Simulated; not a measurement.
# As2Na2H3Br3, r2SCAN: a self-consistent calculation at fixed positions

Program: an electronic-structure code (development build), plane waves with its own PAW datasets. The cell is a stack of two films. It was generated, and needn't be a real material.

## Input

Lengths are in Å, energies in eV and positions fractional. Keys for the starting density, mixing and convergence are left out.

```yaml
crystal:
  lattice:
    - [4.430213, 0.029227, 0.033985]
    - [1.249369, 4.057534, 0.047885]
    - [0.096034, 0.117502, 12.389225]
  atoms:
    - { symbol: As, position: [0.87382, 0.232133, 0.140265] }
    - { symbol: As, position: [0.185893, 0.562812, 0.228809] }
    - { symbol: Na, position: [0.512061, 0.908201, 0.327853] }
    - { symbol: Na, position: [0.53083, 0.907237, 0.039483] }
    - { symbol: H, position: [0.678007, 0.466612, 0.47958] }
    - { symbol: H, position: [0.146635, 0.998246, 0.678393] }
    - { symbol: H, position: [0.677919, 0.516058, 0.87029] }
    - { symbol: Br, position: [0.186742, 0.002779, 0.478392] }
    - { symbol: Br, position: [0.678934, 0.505395, 0.675399] }
    - { symbol: Br, position: [0.201086, 0.018325, 0.870555] }
kpoints:
  mp_grid: { grid: [4, 5, 2], shift: [0.0, 0.5, 0.5] }
magnetization:
  spin_polarized: false
scf:
  occupations: { method: fermi_dirac }
  lower_state_search: "off"
hamiltonian:
  pseudopotentials: { kind: paw }
  xc: r2scan
basis:
  ecutwfc: 500
```

## Result

- Free energy: -21128.8954 eV per cell, -2112.8895 eV per atom (its zero depends on the PAW datasets)
- Energy extrapolated to zero smearing: -21128.8548 eV per cell
- Valence electrons: 72
- k-points at the start of the run: 20
- Spin: not polarised

Electrons near each atom are the smooth valence density's integral over a sphere (radii in Å: As 1.40, Na 1.40, H 0.66, Br 1.40). The spheres may overlap, only waves up to 11 Å⁻¹ are summed, and the values aren't ionic charges.

| Atom | Electrons |
|---|---|
| As 1 | 13.84 |
| As 2 | 13.83 |
| Na 3 | 8.51 |
| Na 4 | 8.36 |
| H 5 | 0.42 |
| H 6 | 0.34 |
| H 7 | 0.42 |
| Br 8 | 6.00 |
| Br 9 | 5.83 |
| Br 10 | 5.95 |

Long-wave Fourier components of the smooth valence density, as its integral over the cell times exp(-iG·r), in electrons:

| h k l | d, Å | Re | Im |
|---|---|---|---|
| 0 0 1 | 12.386 | 9.77 | -24.1 |
| 0 0 2 | 6.193 | -10.8 | -10.7 |
| 1 0 0 | 4.225 | -0.63 | -4.19 |
| 0 0 3 | 4.129 | -5.99 | 1.44 |
| 0 1 0 | 4.049 | 6.28 | 0.34 |
| 1 0 1 | 4.010 | -2.05 | 0.91 |
| 1 0 -1 | 3.988 | 6.65 | 7.82 |
| 0 1 1 | 3.870 | 3.08 | -3.23 |
| 0 1 -1 | 3.827 | 2.77 | -6.42 |
| 1 0 2 | 3.505 | 5.26 | -4.19 |
| 1 1 0 | 3.494 | 0.33 | -13.4 |
| 1 0 -2 | 3.476 | -17.1 | 13.9 |
| 0 1 2 | 3.418 | 5.32 | 8.63 |
| 1 1 1 | 3.384 | 7.69 | 1.02 |

This state isn't known to be the ground state.
